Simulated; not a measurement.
# Sb4Ti4, a composed functional: a self-consistent calculation at fixed positions

Program: an electronic-structure code (development build), plane waves with its own PAW datasets. The cell is a known structure type with other elements put in, at an estimated volume. It was generated, and needn't be a real material.

## Input

Lengths are in Å, energies in eV and positions fractional. Keys for the starting density, mixing and convergence are left out.

```yaml
crystal:
  lattice:
    - [1.951374, 3.379876, 0.0]
    - [-1.951374, 3.379876, 0.0]
    - [0.0, 0.0, 13.151726]
  atoms:
    - { symbol: Sb, position: [0.0, 0.0, 0.0] }
    - { symbol: Sb, position: [0.0, 0.0, 0.5] }
    - { symbol: Sb, position: [0.3333, 0.3334, 0.75] }
    - { symbol: Sb, position: [0.6666, 0.6667, 0.25] }
    - { symbol: Ti, position: [0.3333, 0.3334, 0.125] }
    - { symbol: Ti, position: [0.6666, 0.6667, 0.625] }
    - { symbol: Ti, position: [0.3333, 0.3334, 0.375] }
    - { symbol: Ti, position: [0.6667, 0.6667, 0.875] }
kpoints:
  mp_grid: { grid: [5, 5, 2], shift: [0.0, 0.0, 0.0] }
magnetization:
  spin_polarized: false
scf:
  occupations: { method: cold, width: 0.0151 }
  lower_state_search: "off"
hamiltonian:
  pseudopotentials: { kind: paw }
  xc: { exchange: { pbe: 0.82, rpbe: 0.18 }, correlation: lyp }
basis:
  ecutwfc: 420
```

## Result

- Free energy: -35935.7877 eV per cell, -4491.9735 eV per atom (its zero depends on the PAW datasets)
- Energy extrapolated to zero smearing: -35935.7885 eV per cell
- Valence electrons: 108
- k-points at the start of the run: 26
- Spin: not polarised

Electrons near each atom are the smooth valence density's integral over a sphere (radii in Å: Sb 1.40, Ti 1.40). The spheres may overlap, only waves up to 11 Å⁻¹ are summed, and the values aren't ionic charges.

| Atom | Electrons |
|---|---|
| Sb 1 | 13.40 |
| Sb 2 | 13.39 |
| Sb 3 | 13.38 |
| Sb 4 | 13.38 |
| Ti 5 | 10.87 |
| Ti 6 | 10.87 |
| Ti 7 | 10.87 |
| Ti 8 | 10.87 |

Long-wave Fourier components of the smooth valence density, as its integral over the cell times exp(-iG·r), in electrons:

| h k l | d, Å | Re | Im |
|---|---|---|---|
| 0 0 2 | 6.576 | -0.05 | 0.00 |
| 0 1 0 | 3.380 | -6.14 | 0.01 |
| 1 0 0 | 3.380 | -6.14 | -0.01 |
| 1 1 0 | 3.380 | -6.13 | 0.00 |
| 0 0 4 | 3.288 | 7.30 | 0.00 |
| 0 1 1 | 3.273 | -2.55 | 0.00 |
| 0 1 -1 | 3.273 | 2.55 | 0.00 |
| 1 0 1 | 3.273 | -2.55 | 0.00 |
| 1 0 -1 | 3.273 | 2.55 | 0.00 |
| 1 1 1 | 3.273 | 2.54 | 0.00 |
| 1 1 -1 | 3.273 | -2.55 | 0.00 |
| 0 1 2 | 3.006 | 26.8 | 0.00 |
| 0 1 -2 | 3.006 | 26.8 | 0.00 |
| 1 0 2 | 3.006 | 26.8 | 0.01 |

This state isn't known to be the ground state.
